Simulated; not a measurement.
# Ni2B2Nb2, r2SCAN: a self-consistent calculation at fixed positions

Program: an electronic-structure code (development build), plane waves with its own PAW datasets. The cell is disordered. It was generated, and needn't be a real material.

## Input

Lengths are in Å, energies in eV and positions fractional. Keys for the starting density, mixing and convergence are left out.

```yaml
crystal:
  lattice:
    - [3.970352, -0.398548, 0.144367]
    - [0.633162, 3.876091, -0.218717]
    - [1.311686, 0.277803, 4.40606]
  atoms:
    - { symbol: Ni, position: [0.521437, 0.600544, 0.292674] }
    - { symbol: Ni, position: [0.919004, 0.032687, 0.037144] }
    - { symbol: B, position: [0.407638, 0.122926, 0.252618] }
    - { symbol: B, position: [0.356755, 0.032105, 0.641115] }
    - { symbol: Nb, position: [0.902519, 0.82099, 0.550804] }
    - { symbol: Nb, position: [0.298875, 0.51919, 0.869353] }
kpoints:
  mp_grid: { grid: [5, 5, 4], shift: [0.5, 0.0, 0.5] }
magnetization:
  spin_polarized: false
scf:
  occupations: { method: fermi_dirac, width: 0.0195 }
  lower_state_search: "off"
hamiltonian:
  pseudopotentials: { kind: paw }
  xc: r2scan
basis:
  ecutwfc: 500
```

## Result

- Free energy: -21128.5914 eV per cell, -3521.4319 eV per atom (its zero depends on the PAW datasets)
- Energy extrapolated to zero smearing: -21128.5879 eV per cell
- Valence electrons: 68
- k-points at the start of the run: 50
- Spin: not polarised

Electrons near each atom are the smooth valence density's integral over a sphere (radii in Å: Ni 1.38, B 1.15, Nb 1.40). The spheres may overlap, only waves up to 11 Å⁻¹ are summed, and the values aren't ionic charges.

| Atom | Electrons |
|---|---|
| Ni 1 | 18.46 |
| Ni 2 | 18.44 |
| B 3 | 3.12 |
| B 4 | 3.43 |
| Nb 5 | 11.86 |
| Nb 6 | 11.89 |

Long-wave Fourier components of the smooth valence density, as the integral over the cell of the density times exp(-iG·r), in electrons:

| h k l | d, Å | Re | Im |
|---|---|---|---|
| 0 0 1 | 4.373 | 7.21 | -9.32 |
| 0 1 0 | 3.924 | 1.06 | 13.1 |
| 1 0 0 | 3.790 | -0.15 | 3.55 |
| 1 0 1 | 3.439 | 16.8 | 9.64 |
| 0 1 1 | 2.973 | 11.4 | -6.20 |
| 0 1 -1 | 2.871 | 3.83 | -13.3 |
| 1 1 0 | 2.791 | 21.4 | 6.07 |
| 1 1 1 | 2.680 | -0.02 | -5.12 |
| 1 -1 0 | 2.666 | 26.4 | 15.3 |
| 1 0 -1 | 2.506 | 3.00 | -10.2 |
| 1 -1 1 | 2.502 | 6.96 | 2.37 |
| 1 0 2 | 2.214 | 29.1 | -6.67 |
| 0 0 2 | 2.187 | 2.67 | 1.71 |
| 1 1 -1 | 2.122 | 20.3 | 13.0 |

This state isn't known to be the ground state. Spin polarisation was switched off, and a magnetic state may lie much lower.
